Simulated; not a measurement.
# Se2K3NaO8, PBE: a self-consistent calculation at fixed positions

Program: an electronic-structure code (development build), plane waves with its own PAW datasets. The cell matches entry 2101023 of the Crystallography Open Database, at 0.999 times its volume per atom.

## Input

Lengths are in Å, energies in eV and positions fractional. Keys for the starting density, mixing and convergence are left out.

```yaml
crystal:
  lattice:
    - [5.904152, 0.0, 0.0]
    - [-2.952076, 5.11315, 0.0]
    - [0.0, 0.0, 7.549637]
  atoms:
    - { symbol: Se, position: [0.3333, 0.6667, 0.27241] }
    - { symbol: Se, position: [0.6667, 0.3333, 0.72759] }
    - { symbol: K, position: [0.3333, 0.6667, 0.824] }
    - { symbol: K, position: [0.6667, 0.3333, 0.176] }
    - { symbol: K, position: [0.0, 0.0, 0.5] }
    - { symbol: Na, position: [0.0, 0.0, 0.0] }
    - { symbol: O, position: [0.3333, 0.6667, 0.4852] }
    - { symbol: O, position: [0.6667, 0.3333, 0.5148] }
    - { symbol: O, position: [0.1842, 0.3685, 0.1965] }
    - { symbol: O, position: [0.6315, 0.8157, 0.1965] }
    - { symbol: O, position: [0.1843, 0.8158, 0.1965] }
    - { symbol: O, position: [0.3685, 0.1842, 0.8035] }
    - { symbol: O, position: [0.8157, 0.6315, 0.8035] }
    - { symbol: O, position: [0.8158, 0.1843, 0.8035] }
kpoints:
  mp_grid: { grid: [4, 4, 3], shift: [0.0, 0.0, 0.0] }
magnetization:
  spin_polarized: false
scf:
  occupations: { method: fermi_dirac }
  lower_state_search: "off"
hamiltonian:
  pseudopotentials: { kind: paw }
  xc: pbe
basis:
  ecutwfc: 420
```

## Result

- Free energy: -21576.8817 eV per cell, -1541.2058 eV per atom (its zero depends on the PAW datasets)
- Energy extrapolated to zero smearing: -21576.8817 eV per cell
- Valence electrons: 116
- k-points at the start of the run: 17
- Spin: not polarised

Electrons near each atom are the smooth valence density's integral over a sphere (radii in Å: Se 1.40, K 1.40, Na 1.40, O 0.95). The spheres may overlap, only waves up to 11 Å⁻¹ are summed, and the values aren't ionic charges.

| Atom | Electrons |
|---|---|
| Se 1 | 18.73 |
| Se 2 | 18.73 |
| K 3 | 7.82 |
| K 4 | 7.82 |
| K 5 | 7.80 |
| Na 6 | 8.32 |
| O 7 | 5.82 |
| O 8 | 5.82 |
| O 9 | 5.82 |
| O 10 | 5.82 |
| O 11 | 5.82 |
| O 12 | 5.82 |
| O 13 | 5.82 |
| O 14 | 5.82 |

Long-wave Fourier components of the smooth valence density, as its integral over the cell times exp(-iG·r), in electrons:

| h k l | d, Å | Re | Im |
|---|---|---|---|
| 0 0 1 | 7.550 | 3.34 | 0.00 |
| 1 0 0 | 5.113 | -9.66 | 0.00 |
| 0 1 0 | 5.113 | -9.66 | 0.00 |
| 1 -1 0 | 5.113 | -9.69 | 0.00 |
| 0 1 1 | 4.234 | 28.8 | 0.00 |
| 0 1 -1 | 4.234 | -17.6 | 0.00 |
| 1 0 1 | 4.234 | -17.6 | 0.00 |
| 1 0 -1 | 4.234 | 28.8 | 0.00 |
| 1 -1 1 | 4.234 | 28.8 | 0.00 |
| 1 -1 -1 | 4.234 | -17.6 | 0.00 |
| 0 0 2 | 3.775 | -30.6 | 0.00 |
| 0 1 2 | 3.037 | 12.2 | 0.00 |
| 0 1 -2 | 3.037 | 27.0 | 0.00 |
| 1 0 2 | 3.037 | 27.0 | 0.00 |

This state isn't known to be the ground state.
